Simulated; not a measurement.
# Mn2Cl4, PBE +U with spin-orbit coupling: a self-consistent calculation at fixed positions

Program: an electronic-structure code (development build), plane waves with its own PAW datasets. The cell is a known structure type with other elements put in, at an estimated volume. It was generated, and needn't be a real material.

## Input

Lengths are in Å, energies in eV and positions fractional. Keys for the starting density, mixing and convergence are left out.

```yaml
crystal:
  lattice:
    - [3.795158, 0.0, 0.0]
    - [0.0, 3.326989, 0.0]
    - [0.0, 0.0, 10.95715]
  atoms:
    - { symbol: Mn, position: [0.0, 0.5, 0.0], spin: 0.1, spin_axis: [0.0, 0.0, 1.0] }
    - { symbol: Mn, position: [0.5, 0.0, 0.5], spin: -2.99, spin_axis: [0.0, 0.0, 1.0] }
    - { symbol: Cl, position: [0.173, 0.0, 0.132] }
    - { symbol: Cl, position: [0.327, 0.5, 0.632] }
    - { symbol: Cl, position: [0.673, 0.5, 0.368] }
    - { symbol: Cl, position: [0.827, 0.0, 0.868] }
kpoints:
  mp_grid: { grid: [5, 5, 2], shift: [0.5, 0.5, 0.5] }
magnetization:
  noncollinear: true
  spin_orbit: true
scf:
  occupations: { method: fermi_dirac }
hamiltonian:
  pseudopotentials: { kind: paw_fr }
  xc: pbe
  hubbard:
    projectors: all-electron-ortho-atomic
    sites: [{ species: Mn, l: d, u_eff: 5.54 }]
basis:
  ecutwfc: 420
```

## Result

- Free energy: -12118.8178 eV per cell, -2019.8030 eV per atom (its zero depends on the PAW datasets)
- Valence electrons: 58
- Spin: spinor wavefunctions
- Total spin moment of the cell: about (0.2, 0.0, 0.0) μB

Electrons near each atom are the smooth valence density's integral over a sphere (radii in Å: Mn 1.40, Cl 1.28). The spheres may overlap, only waves up to 11 Å⁻¹ are summed, and the values aren't ionic charges. The spin moments are the program's own, under a smooth weight round each atom that overlaps its neighbours', so an atom can show some of a neighbour's spin and they needn't add up to the total.

| Atom | Electrons | Spin moment (x, y, z), μB |
|---|---|---|
| Mn 1 | 14.23 | 0.19, 0.00, 4.24 |
| Mn 2 | 14.23 | 0.00, 0.00, -4.25 |
| Cl 3 | 6.35 | 0.01, 0.00, 0.16 |
| Cl 4 | 6.35 | 0.00, 0.00, -0.16 |
| Cl 5 | 6.35 | 0.00, 0.00, -0.16 |
| Cl 6 | 6.35 | 0.01, 0.00, 0.16 |

Eigenvalues of the Hubbard occupation matrices (spin and orbital together):

- Mn 1 3d: 0.03 0.03 0.03 0.04 0.16 0.98 0.99 1.00 1.00 1.00
- Mn 2 3d: 0.03 0.03 0.03 0.04 0.16 0.98 0.99 1.00 1.00 1.00

Long-wave Fourier components of the smooth valence density, as its integral over the cell times exp(-iG·r), in electrons:

| h k l | d, Å | Re | Im |
|---|---|---|---|
| 0 0 2 | 5.479 | 23.9 | 0.00 |
| 1 0 1 | 3.586 | 28.1 | 0.00 |
| 1 0 -1 | 3.586 | 28.1 | 0.00 |
| 0 1 1 | 3.183 | -10.6 | 0.00 |
| 0 1 -1 | 3.183 | -10.6 | 0.00 |
| 1 0 2 | 3.120 | -13.2 | 0.00 |
| 1 0 -2 | 3.120 | 13.2 | 0.00 |
| 0 0 4 | 2.739 | 7.36 | 0.00 |
| 1 0 3 | 2.632 | 14.9 | 0.00 |
| 1 0 -3 | 2.632 | 14.9 | 0.00 |
| 1 1 0 | 2.502 | -13.5 | 0.00 |
| 1 -1 0 | 2.502 | -13.5 | 0.00 |
| 0 1 3 | 2.459 | -25.8 | 0.00 |
| 0 1 -3 | 2.459 | -25.8 | 0.00 |

This state isn't known to be the ground state.
